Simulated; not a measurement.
# RbTeAg5Ta2, PBE: a self-consistent calculation at fixed positions

Program: an electronic-structure code (development build), plane waves with its own PAW datasets. The cell is a known structure type with other elements put in, at an estimated volume. It was generated, and needn't be a real material.

## Input

Lengths are in Å, energies in eV and positions fractional. Keys for the starting density, mixing and convergence are left out.

```yaml
crystal:
  lattice:
    - [4.235693, 0.0, 0.0]
    - [0.0, 4.235693, 0.0]
    - [0.0, 0.0, 11.099653]
  atoms:
    - { symbol: Rb, position: [0.5, 0.5, 0.5] }
    - { symbol: Te, position: [0.5, 0.5, 0.0] }
    - { symbol: Ag, position: [0.0, 0.0, 0.0] }
    - { symbol: Ag, position: [0.0, 0.5, 0.1962] }
    - { symbol: Ag, position: [0.5, 0.0, 0.1962] }
    - { symbol: Ag, position: [0.0, 0.5, 0.8038] }
    - { symbol: Ag, position: [0.5, 0.0, 0.8038] }
    - { symbol: Ta, position: [0.0, 0.0, 0.32073] }
    - { symbol: Ta, position: [0.0, 0.0, 0.67927] }
kpoints:
  mp_grid: { grid: [4, 4, 2], shift: [0.5, 0.5, 0.0] }
magnetization:
  spin_polarized: false
scf:
  occupations: { method: fermi_dirac }
  lower_state_search: "off"
hamiltonian:
  pseudopotentials: { kind: paw }
  xc: pbe
basis:
  ecutwfc: 420
```

## Result

- Free energy: -68054.7699 eV per cell, -7561.6411 eV per atom (its zero depends on the PAW datasets)
- Energy extrapolated to zero smearing: -68054.6076 eV per cell
- Valence electrons: 146
- k-points at the start of the run: 6
- Spin: not polarised

Electrons near each atom are the smooth valence density's integral over a sphere (radii in Å: Rb 1.40, Te 1.40, Ag 1.40, Ta 1.40). The spheres may overlap, only waves up to 11 Å⁻¹ are summed, and the values aren't ionic charges.

| Atom | Electrons |
|---|---|
| Rb 1 | 7.51 |
| Te 2 | 14.06 |
| Ag 3 | 18.06 |
| Ag 4 | 18.33 |
| Ag 5 | 18.33 |
| Ag 6 | 18.33 |
| Ag 7 | 18.33 |
| Ta 8 | 11.17 |
| Ta 9 | 11.17 |

Long-wave Fourier components of the smooth valence density, as its integral over the cell times exp(-iG·r), in electrons:

| h k l | d, Å | Re | Im |
|---|---|---|---|
| 0 0 1 | 11.100 | 39.1 | 0.00 |
| 0 0 2 | 5.550 | -28.4 | 0.00 |
| 0 1 0 | 4.236 | 15.3 | 0.00 |
| 1 0 0 | 4.236 | 15.3 | 0.00 |
| 0 1 1 | 3.957 | 1.66 | 0.00 |
| 0 1 -1 | 3.957 | 1.66 | 0.00 |
| 1 0 1 | 3.957 | 1.66 | 0.00 |
| 1 0 -1 | 3.957 | 1.66 | 0.00 |
| 0 0 3 | 3.700 | -13.0 | 0.00 |
| 0 1 2 | 3.367 | -10.6 | 0.00 |
| 0 1 -2 | 3.367 | -10.6 | 0.00 |
| 1 0 2 | 3.367 | -10.6 | 0.00 |
| 1 0 -2 | 3.367 | -10.6 | 0.00 |
| 1 1 0 | 2.995 | -11.2 | 0.00 |

This state isn't known to be the ground state.
